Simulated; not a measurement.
# Ni4Au2, PBE: a self-consistent calculation at fixed positions

Program: an electronic-structure code (development build), plane waves with its own PAW datasets. The cell is a known structure type with other elements put in, then strained and with its atoms displaced. It was generated, and needn't be a real material.

## Input

Lengths are in Å, energies in eV and positions fractional. Keys for the starting density, mixing and convergence are left out.

```yaml
crystal:
  lattice:
    - [-0.001076, 3.345692, 3.336209]
    - [3.358304, -0.00529, 3.340422]
    - [3.350168, 3.341769, 0.002846]
  atoms:
    - { symbol: Ni, position: [0.582189, 0.643533, 0.612992] }
    - { symbol: Ni, position: [0.158599, 0.624302, 0.620043] }
    - { symbol: Ni, position: [0.575575, 0.644042, 0.107832] }
    - { symbol: Ni, position: [0.611822, 0.110632, 0.614588] }
    - { symbol: Au, position: [0.977012, 0.998586, 0.016992] }
    - { symbol: Au, position: [0.266255, 0.26435, 0.230861] }
kpoints:
  mp_grid: { grid: [5, 5, 5], shift: [0.5, 0.5, 0.0] }
magnetization:
  spin_polarized: false
scf:
  occupations: { method: gaussian, width: 0.1493 }
  lower_state_search: "off"
hamiltonian:
  pseudopotentials: { kind: paw }
  xc: pbe
basis:
  ecutwfc: 420
```

## Result

- Free energy: -49655.8549 eV per cell, -8275.9758 eV per atom (its zero depends on the PAW datasets)
- Energy extrapolated to zero smearing: -49655.8169 eV per cell
- Valence electrons: 110
- k-points at the start of the run: 63
- Spin: not polarised

Electrons near each atom are the smooth valence density's integral over a sphere (radii in Å: Ni 1.38, Au 1.40). The spheres may overlap, only waves up to 11 Å⁻¹ are summed, and the values aren't ionic charges.

| Atom | Electrons |
|---|---|
| Ni 1 | 18.19 |
| Ni 2 | 18.21 |
| Ni 3 | 18.06 |
| Ni 4 | 17.98 |
| Au 5 | 17.94 |
| Au 6 | 18.00 |

Long-wave Fourier components of the smooth valence density, as its integral over the cell times exp(-iG·r), in electrons:

| h k l | d, Å | Re | Im |
|---|---|---|---|
| 0 1 0 | 3.870 | -5.00 | 10.8 |
| 1 0 0 | 3.864 | -17.4 | -0.53 |
| 1 1 1 | 3.862 | -4.24 | -7.39 |
| 0 0 1 | 3.858 | -6.36 | 5.20 |
| 0 1 1 | 3.355 | -2.17 | -1.78 |
| 1 0 1 | 3.346 | 3.70 | -0.22 |
| 1 1 0 | 3.337 | 5.45 | 4.29 |
| 1 -1 0 | 2.373 | 16.4 | 13.2 |
| 1 2 1 | 2.368 | 18.3 | -6.05 |
| 1 1 2 | 2.366 | 18.9 | -6.53 |
| 0 1 -1 | 2.363 | 17.9 | -1.05 |
| 1 0 -1 | 2.363 | 17.9 | 3.24 |
| 2 1 1 | 2.362 | 17.3 | 9.53 |
| 0 2 1 | 2.024 | 20.3 | 23.1 |

This state isn't known to be the ground state.
